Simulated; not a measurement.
# Dy2Cl2O4H4, PBE: a self-consistent calculation at fixed positions

Program: an electronic-structure code (development build), plane waves with its own PAW datasets. The cell is a slab in vacuum. It was generated, and needn't be a real material.

## Input

Lengths are in Å, energies in eV and positions fractional. Keys for the starting density, mixing and convergence are left out.

```yaml
crystal:
  lattice:
    - [6.964054, 0.0, 0.0]
    - [-3.429283, 6.971856, 0.0]
    - [0.0, 0.0, 14.396734]
  atoms:
    - { symbol: Dy, position: [0.873329, 0.127625, 0.030127] }
    - { symbol: Dy, position: [0.287384, 0.946792, 0.061406] }
    - { symbol: Cl, position: [0.289815, 0.461006, 0.060851] }
    - { symbol: Cl, position: [0.845849, 0.58959, 0.029897] }
    - { symbol: O, position: [0.0298, 0.012066, 0.141792] }
    - { symbol: O, position: [0.471444, 0.21677, 0.15296] }
    - { symbol: H, position: [0.927186, 0.900299, 0.169898] }
    - { symbol: H, position: [0.54586, 0.311945, 0.130073] }
    - { symbol: O, position: [0.878293, 0.276289, 0.178] }
    - { symbol: O, position: [0.571364, 0.932612, 0.125776] }
    - { symbol: H, position: [0.91237, 0.443885, 0.168466] }
    - { symbol: H, position: [0.555442, 0.784111, 0.129427] }
kpoints:
  mp_grid: { grid: [3, 3, 1], shift: [0.0, 0.5, 0.0] }
magnetization:
  spin_polarized: false
scf:
  occupations: { method: fermi_dirac }
  lower_state_search: "off"
hamiltonian:
  pseudopotentials: { kind: paw }
  xc: pbe
basis:
  ecutwfc: 420
```

## Result

- Free energy: -25697.0995 eV per cell, -2141.4250 eV per atom (its zero depends on the PAW datasets)
- Energy extrapolated to zero smearing: -25696.2461 eV per cell
- Valence electrons: 82
- k-points at the start of the run: 5
- Spin: not polarised

Electrons near each atom are the smooth valence density's integral over a sphere (radii in Å: Dy 1.40, Cl 1.28, O 0.95, H 0.66). The spheres may overlap, only waves up to 11 Å⁻¹ are summed, and the values aren't ionic charges.

| Atom | Electrons |
|---|---|
| Dy 1 | 17.79 |
| Dy 2 | 17.83 |
| Cl 3 | 6.12 |
| Cl 4 | 6.14 |
| O 5 | 5.82 |
| O 6 | 5.90 |
| H 7 | 1.13 |
| H 8 | 1.76 |
| O 9 | 5.42 |
| O 10 | 5.68 |
| H 11 | 0.62 |
| H 12 | 0.75 |

Long-wave Fourier components of the smooth valence density, as its integral over the cell times exp(-iG·r), in electrons:

| h k l | d, Å | Re | Im |
|---|---|---|---|
| 0 0 1 | 14.397 | 66.1 | -37.4 |
| 0 0 2 | 7.198 | 31.9 | -50.6 |
| 0 1 0 | 6.972 | 28.4 | -14.5 |
| 0 1 1 | 6.275 | 14.8 | -22.9 |
| 0 1 -1 | 6.275 | 32.2 | 4.45 |
| 1 0 0 | 6.249 | 8.83 | 0.27 |
| 1 -1 0 | 6.211 | -9.56 | 3.15 |
| 1 0 1 | 5.732 | 7.55 | -1.68 |
| 1 0 -1 | 5.732 | 8.68 | -0.32 |
| 1 -1 1 | 5.703 | -7.88 | 7.99 |
| 1 -1 -1 | 5.703 | -6.84 | -1.66 |
| 0 1 2 | 5.008 | 3.99 | -20.1 |
| 0 1 -2 | 5.008 | 19.9 | 20.7 |
| 0 0 3 | 4.799 | 5.06 | -38.8 |

This state isn't known to be the ground state.
